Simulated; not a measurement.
# Rh, a composed functional: a self-consistent calculation at fixed positions

Program: an electronic-structure code (development build), plane waves with its own PAW datasets. The cell is a known structure type with other elements put in, then strained and with its atoms displaced. It was generated, and needn't be a real material.

## Input

Lengths are in Å, energies in eV and positions fractional. Keys for the starting density, mixing and convergence are left out.

```yaml
crystal:
  lattice:
    - [-1.673198, 1.6817, 1.679145]
    - [1.676225, -1.677727, 1.678199]
    - [1.670912, 1.675441, -1.675171]
  atoms:
    - { symbol: Rh, position: [0.135591, 0.113364, 0.016052] }
kpoints:
  mp_grid: { grid: [7, 7, 7], shift: [0.5, 0.0, 0.0] }
magnetization:
  spin_polarized: false
scf:
  occupations: { method: fermi_dirac }
  lower_state_search: "off"
hamiltonian:
  pseudopotentials: { kind: paw }
  xc: { exchange: { rpw86: 0.25, b88: 0.75 }, correlation: lyp }
basis:
  ecutwfc: 420
```

## Result

- Free energy: -6423.2679 eV per cell, -6423.2679 eV per atom (its zero depends on the PAW datasets)
- Energy extrapolated to zero smearing: -6423.2163 eV per cell
- Valence electrons: 17
- k-points at the start of the run: 172
- Spin: not polarised

Electrons near each atom are the smooth valence density's integral over a sphere (radii in Å: Rh 1.40). The spheres may overlap, only waves up to 11 Å⁻¹ are summed, and the values aren't ionic charges.

| Atom | Electrons |
|---|---|
| Rh 1 | 15.85 |

Long-wave Fourier components of the smooth valence density, as its integral over the cell times exp(-iG·r), in electrons:

| h k l | d, Å | Re | Im |
|---|---|---|---|
| 1 0 0 | 2.377 | 5.56 | -6.35 |
| 0 1 0 | 2.373 | 6.37 | -5.50 |
| 1 -1 0 | 2.372 | 8.33 | -1.17 |
| 0 1 -1 | 2.371 | 6.88 | -4.82 |
| 0 0 1 | 2.369 | 8.35 | -0.85 |
| 1 0 -1 | 2.368 | 6.14 | -5.73 |
| 1 1 -1 | 1.679 | 0.53 | -4.91 |
| 1 -1 1 | 1.679 | 4.79 | -1.18 |
| 1 -1 -1 | 1.674 | 4.90 | -0.19 |
| 1 1 0 | 1.371 | 0.02 | -2.98 |
| 2 -1 0 | 1.371 | 1.63 | -2.49 |
| 1 0 1 | 1.371 | 1.72 | -2.43 |
| 2 0 -1 | 1.371 | -0.10 | -2.97 |
| 0 2 -1 | 1.370 | 0.73 | -2.88 |

This state isn't known to be the ground state.
